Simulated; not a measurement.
# Pb3F8Cu2, BLYP +U: a self-consistent calculation at fixed positions

Program: an electronic-structure code (development build), plane waves with its own PAW datasets. The cell is a known structure type with other elements put in, at an estimated volume. It was generated, and needn't be a real material.

## Input

Lengths are in Å, energies in eV and positions fractional. Keys for the starting density, mixing and convergence are left out.

```yaml
crystal:
  lattice:
    - [2.46127694, -2.37432878, -5.28535501]
    - [0.0, 3.41984624, -5.28535501]
    - [5.58950625, 2.37432878, 5.28535501]
  atoms:
    - { symbol: Pb, position: [0.0, 0.0, 0.0] }
    - { symbol: F, position: [0.335, 0.335, 0.005] }
    - { symbol: F, position: [0.665, 0.665, 0.995] }
    - { symbol: F, position: [0.282, 0.282, 0.314] }
    - { symbol: F, position: [0.75, 0.282, 0.314] }
    - { symbol: F, position: [0.282, 0.75, 0.314] }
    - { symbol: F, position: [0.718, 0.718, 0.686] }
    - { symbol: F, position: [0.718, 0.25, 0.686] }
    - { symbol: F, position: [0.25, 0.718, 0.686] }
    - { symbol: Pb, position: [0.208, 0.208, 0.624] }
    - { symbol: Pb, position: [0.792, 0.792, 0.376] }
    - { symbol: Cu, position: [0.412, 0.412, 0.236] }
    - { symbol: Cu, position: [0.588, 0.588, 0.764] }
kpoints:
  mp_grid: { grid: [4, 4, 3], shift: [0.5, 0.5, 0.5] }
magnetization:
  spin_polarized: false
scf:
  occupations: { method: fermi_dirac, width: 0.0301 }
  lower_state_search: "off"
hamiltonian:
  pseudopotentials: { kind: paw }
  xc: blyp
  hubbard:
    projectors: all-electron-ortho-atomic
    sites: [{ species: Cu, l: d, u_eff: 3.16 }]
basis:
  ecutwfc: 420
```

## Result

- Free energy: -55553.6342 eV per cell, -4273.3565 eV per atom (its zero depends on the PAW datasets)
- Energy extrapolated to zero smearing: -55553.6256 eV per cell
- Valence electrons: 136
- k-points at the start of the run: 16
- Spin: not polarised

Electrons near each atom are the smooth valence density's integral over a sphere (radii in Å: Pb 1.40, F 0.96, Cu 1.40). The spheres may overlap, only waves up to 11 Å⁻¹ are summed, and the values aren't ionic charges.

| Atom | Electrons |
|---|---|
| Pb 1 | 11.56 |
| F 2 | 6.78 |
| F 3 | 6.78 |
| F 4 | 6.70 |
| F 5 | 6.70 |
| F 6 | 6.70 |
| F 7 | 6.70 |
| F 8 | 6.70 |
| F 9 | 6.70 |
| Pb 10 | 11.64 |
| Pb 11 | 11.64 |
| Cu 12 | 20.67 |
| Cu 13 | 20.67 |

Eigenvalues of the Hubbard occupation matrices (for one spin):

- Cu 12 3d: 0.89 0.96 0.96 0.99 0.99
- Cu 13 3d: 0.89 0.96 0.96 0.99 0.99

Long-wave Fourier components of the smooth valence density, as its integral over the cell times exp(-iG·r), in electrons:

| h k l | d, Å | Re | Im |
|---|---|---|---|
| 0 0 1 | 7.184 | -4.38 | 0.00 |
| 0 1 0 | 5.285 | -24.7 | 0.00 |
| 1 0 0 | 5.285 | -24.7 | 0.00 |
| 1 1 -1 | 5.285 | -24.7 | 0.00 |
| 0 1 -1 | 4.865 | 14.7 | 0.00 |
| 1 0 -1 | 4.865 | 14.7 | 0.00 |
| 1 1 0 | 4.865 | 14.7 | 0.00 |
| 0 1 1 | 3.832 | -16.5 | 0.00 |
| 1 1 -2 | 3.832 | -16.5 | 0.00 |
| 1 0 1 | 3.832 | -16.5 | 0.00 |
| 0 0 2 | 3.592 | -34.7 | 0.00 |
| 0 1 -2 | 3.381 | 42.3 | 0.00 |
| 1 0 -2 | 3.381 | 42.3 | 0.00 |
| 1 1 1 | 3.381 | 42.3 | 0.00 |

This state isn't known to be the ground state.
